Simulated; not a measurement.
# La4O4Se2, PBE: a self-consistent calculation at fixed positions

Program: an electronic-structure code (development build), plane waves with its own PAW datasets. The cell is strained, with displaced atoms. It was generated, and needn't be a real material.

## Input

Lengths are in Å, energies in eV and positions fractional. Keys for the starting density, mixing and convergence are left out.

```yaml
crystal:
  lattice:
    - [6.191107, 3.578706, -0.099583]
    - [-1.999034, 3.466697, 0.017298]
    - [-0.102292, -0.024097, 7.179011]
  atoms:
    - { symbol: La, position: [0.179112, 0.442793, 0.283165] }
    - { symbol: La, position: [0.671888, 0.038749, 0.262347] }
    - { symbol: La, position: [0.327184, 0.032078, 0.71938] }
    - { symbol: La, position: [0.840117, 0.485638, 0.695991] }
    - { symbol: O, position: [0.163747, 0.507738, 0.640806] }
    - { symbol: O, position: [0.653009, 0.012856, 0.621127] }
    - { symbol: O, position: [0.340833, 0.974017, 0.369394] }
    - { symbol: O, position: [0.831823, 0.531105, 0.387402] }
    - { symbol: Se, position: [0.013721, 0.006522, 0.009565] }
    - { symbol: Se, position: [0.491135, 0.539566, 0.019957] }
kpoints:
  mp_grid: { grid: [3, 5, 3], shift: [0.0, 0.5, 0.5] }
magnetization:
  spin_polarized: false
scf:
  occupations: { method: fermi_dirac }
  lower_state_search: "off"
hamiltonian:
  pseudopotentials: { kind: paw }
  xc: pbe
basis:
  ecutwfc: 420
```

## Result

- Free energy: -38228.3192 eV per cell, -3822.8319 eV per atom (its zero depends on the PAW datasets)
- Energy extrapolated to zero smearing: -38228.3192 eV per cell
- Valence electrons: 100
- k-points at the start of the run: 23
- Spin: not polarised

Electrons near each atom are the smooth valence density's integral over a sphere (radii in Å: La 1.40, O 0.95, Se 1.40). The spheres may overlap, only waves up to 11 Å⁻¹ are summed, and the values aren't ionic charges.

| Atom | Electrons |
|---|---|
| La 1 | 8.28 |
| La 2 | 8.23 |
| La 3 | 8.27 |
| La 4 | 8.32 |
| O 5 | 5.68 |
| O 6 | 5.63 |
| O 7 | 5.66 |
| O 8 | 5.68 |
| Se 9 | 15.18 |
| Se 10 | 15.21 |

Long-wave Fourier components of the smooth valence density, as the integral over the cell of the density times exp(-iG·r), in electrons:

| h k l | d, Å | Re | Im |
|---|---|---|---|
| 0 0 1 | 7.177 | 6.32 | -2.75 |
| 1 0 0 | 7.149 | -0.39 | -2.69 |
| 1 0 -1 | 5.137 | -1.05 | -4.80 |
| 1 0 1 | 4.995 | 0.08 | -0.67 |
| 0 1 0 | 4.002 | 0.49 | -0.93 |
| 0 0 2 | 3.588 | 4.63 | -6.82 |
| 2 0 0 | 3.575 | 3.75 | -0.41 |
| 0 1 1 | 3.508 | 1.81 | 1.82 |
| 1 1 0 | 3.494 | 2.98 | -3.50 |
| 1 -1 0 | 3.490 | 4.09 | 2.52 |
| 0 1 -1 | 3.482 | 1.56 | 2.31 |
| 1 0 -2 | 3.244 | -0.96 | -0.42 |
| 2 0 -1 | 3.236 | 33.2 | -0.93 |
| 1 0 2 | 3.172 | 1.97 | 2.13 |

This state isn't known to be the ground state.
